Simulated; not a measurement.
# Si2PrRh2, PBE: a self-consistent calculation at fixed positions

Program: an electronic-structure code (development build), plane waves with its own PAW datasets. The cell is a known structure type with other elements put in, at an estimated volume. It was generated, and needn't be a real material.

## Input

Lengths are in Å, energies in eV and positions fractional. Keys for the starting density, mixing and convergence are left out.

```yaml
crystal:
  lattice:
    - [0.0, 4.050306, 0.0]
    - [4.050306, 0.0, 0.0]
    - [2.025153, 2.025153, -5.098287]
  atoms:
    - { symbol: Si, position: [0.372, 0.372, 0.256] }
    - { symbol: Si, position: [0.628, 0.628, 0.744] }
    - { symbol: Pr, position: [0.0, 0.0, 0.0] }
    - { symbol: Rh, position: [0.75, 0.25, 0.5] }
    - { symbol: Rh, position: [0.25, 0.75, 0.5] }
kpoints:
  mp_grid: { grid: [5, 5, 4], shift: [0.5, 0.5, 0.5] }
magnetization:
  spin_polarized: false
scf:
  occupations: { method: fermi_dirac }
  lower_state_search: "off"
hamiltonian:
  pseudopotentials: { kind: paw }
  xc: pbe
basis:
  ecutwfc: 420
```

## Result

- Free energy: -21016.8185 eV per cell, -4203.3637 eV per atom (its zero depends on the PAW datasets)
- Energy extrapolated to zero smearing: -21016.5986 eV per cell
- Valence electrons: 55
- k-points at the start of the run: 30
- Spin: not polarised

Electrons near each atom are the smooth valence density's integral over a sphere (radii in Å: Si 1.40, Pr 1.40, Rh 1.40). The spheres may overlap, only waves up to 11 Å⁻¹ are summed, and the values aren't ionic charges.

| Atom | Electrons |
|---|---|
| Si 1 | 3.89 |
| Si 2 | 3.89 |
| Pr 3 | 10.44 |
| Rh 4 | 16.61 |
| Rh 5 | 16.61 |

Long-wave Fourier components of the smooth valence density, as its integral over the cell times exp(-iG·r), in electrons:

| h k l | d, Å | Re | Im |
|---|---|---|---|
| 0 0 1 | 5.098 | -19.5 | 0.00 |
| 0 1 0 | 3.764 | 4.87 | 0.00 |
| 0 1 1 | 3.764 | 4.87 | 0.00 |
| 1 0 0 | 3.764 | 4.87 | 0.00 |
| 1 0 1 | 3.764 | 4.87 | 0.00 |
| 1 1 1 | 2.864 | -13.6 | 0.00 |
| 1 -1 0 | 2.864 | -13.6 | 0.00 |
| 0 1 2 | 2.604 | 5.41 | 0.00 |
| 0 1 -1 | 2.604 | 5.41 | 0.00 |
| 1 0 2 | 2.604 | 5.41 | 0.00 |
| 1 0 -1 | 2.604 | 5.41 | 0.00 |
| 0 0 2 | 2.549 | 21.2 | 0.00 |
| 1 1 0 | 2.497 | 21.9 | 0.00 |
| 1 1 2 | 2.497 | 21.9 | 0.00 |

This state isn't known to be the ground state.
